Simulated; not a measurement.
# PtAl2, a composed functional: a self-consistent calculation at fixed positions

Program: an electronic-structure code (development build), plane waves with its own PAW datasets. The cell is strained, with displaced atoms. It was generated, and needn't be a real material.

## Input

Lengths are in Å, energies in eV and positions fractional. Keys for the starting density, mixing and convergence are left out.

```yaml
crystal:
  lattice:
    - [0.06385, 2.934418, 2.920075]
    - [2.975554, 0.059892, 2.924033]
    - [3.036391, 2.999212, -0.000945]
  atoms:
    - { symbol: Pt, position: [0.005047, 0.999629, 0.992444] }
    - { symbol: Al, position: [0.254337, 0.249917, 0.237563] }
    - { symbol: Al, position: [0.74404, 0.774148, 0.748252] }
kpoints:
  mp_grid: { grid: [5, 5, 5], shift: [0.0, 0.5, 0.0] }
magnetization:
  spin_polarized: false
scf:
  occupations: { method: fermi_dirac }
  lower_state_search: "off"
hamiltonian:
  pseudopotentials: { kind: paw }
  xc: { exchange: r2scan, correlation: pbesol }
basis:
  ecutwfc: 500
```

## Result

- Free energy: -13637.8591 eV per cell, -4545.9530 eV per atom (its zero depends on the PAW datasets)
- Energy extrapolated to zero smearing: -13637.8403 eV per cell
- Valence electrons: 24
- k-points at the start of the run: 63
- Spin: not polarised

Electrons near each atom are the smooth valence density's integral over a sphere (radii in Å: Pt 1.40, Al 1.40). The spheres may overlap, only waves up to 11 Å⁻¹ are summed, and the values aren't ionic charges.

| Atom | Electrons |
|---|---|
| Pt 1 | 17.42 |
| Al 2 | 2.32 |
| Al 3 | 2.33 |

Long-wave Fourier components of the smooth valence density, as its integral over the cell times exp(-iG·r), in electrons:

| h k l | d, Å | Re | Im |
|---|---|---|---|
| 0 0 1 | 3.447 | 12.3 | 0.58 |
| 1 1 1 | 3.446 | 12.1 | 0.23 |
| 0 1 0 | 3.355 | 12.1 | 0.03 |
| 1 0 0 | 3.349 | 11.9 | -0.39 |
| 0 1 1 | 2.972 | 9.87 | 0.58 |
| 1 0 1 | 2.935 | 9.81 | 0.12 |
| 1 1 0 | 2.922 | 9.78 | -0.25 |
| 1 1 2 | 2.134 | 6.82 | 0.46 |
| 1 2 1 | 2.085 | 6.55 | 0.15 |
| 1 0 -1 | 2.083 | 6.50 | -0.52 |
| 0 1 -1 | 2.073 | 6.49 | -0.28 |
| 2 1 1 | 2.069 | 6.41 | -0.08 |
| 1 -1 0 | 2.046 | 6.31 | -0.24 |
| 1 2 2 | 1.809 | 5.07 | 0.36 |

This state isn't known to be the ground state.
